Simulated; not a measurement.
# Th2Pd, PBE: a self-consistent calculation at fixed positions

Program: an electronic-structure code (development build), plane waves with its own PAW datasets. The cell is a known structure type with other elements put in, then strained and with its atoms displaced. It was generated, and needn't be a real material.

## Input

Lengths are in Å, energies in eV and positions fractional. Keys for the starting density, mixing and convergence are left out.

```yaml
crystal:
  lattice:
    - [0.072346, 3.432462, 0.085686]
    - [3.728796, 0.072346, 0.112898]
    - [1.6978, 1.598507, -6.46327]
  atoms:
    - { symbol: Th, position: [0.34484, 0.34952, 0.323456] }
    - { symbol: Th, position: [0.652055, 0.667146, 0.670297] }
    - { symbol: Pd, position: [0.010487, 0.989903, 0.008442] }
kpoints:
  mp_grid: { grid: [5, 5, 3], shift: [0.5, 0.0, 0.5] }
magnetization:
  spin_polarized: false
scf:
  occupations: { method: gaussian, width: 0.0524 }
  lower_state_search: "off"
hamiltonian:
  pseudopotentials: { kind: paw }
  xc: pbe
basis:
  ecutwfc: 420
```

## Result

- Free energy: -33440.7348 eV per cell, -11146.9116 eV per atom (its zero depends on the PAW datasets)
- Energy extrapolated to zero smearing: -33440.7334 eV per cell
- Valence electrons: 42
- k-points at the start of the run: 38
- Spin: not polarised

Electrons near each atom are the smooth valence density's integral over a sphere (radii in Å: Th 1.40, Pd 1.40). The spheres may overlap, only waves up to 11 Å⁻¹ are summed, and the values aren't ionic charges.

| Atom | Electrons |
|---|---|
| Th 1 | 8.62 |
| Th 2 | 8.62 |
| Pd 3 | 17.15 |

Long-wave Fourier components of the smooth valence density, as the integral over the cell of the density times exp(-iG·r), in electrons:

| h k l | d, Å | Re | Im |
|---|---|---|---|
| 0 0 1 | 6.548 | 7.72 | -1.04 |
| 0 1 0 | 3.637 | 7.55 | 1.15 |
| 0 1 1 | 3.525 | 8.13 | 0.31 |
| 1 0 0 | 3.354 | 7.38 | -0.91 |
| 1 0 1 | 3.279 | 8.29 | -1.60 |
| 0 0 2 | 3.274 | 7.46 | -1.53 |
| 0 1 -1 | 2.919 | 18.4 | 0.82 |
| 1 0 -1 | 2.759 | 17.0 | -0.20 |
| 0 1 2 | 2.752 | 17.0 | -0.54 |
| 1 0 2 | 2.637 | 15.7 | -1.51 |
| 1 1 1 | 2.571 | 15.2 | -0.68 |
| 1 -1 0 | 2.474 | 14.3 | -0.97 |
| 1 1 0 | 2.457 | 7.92 | 0.05 |
| 1 1 2 | 2.333 | 6.97 | -0.98 |

This state isn't known to be the ground state.
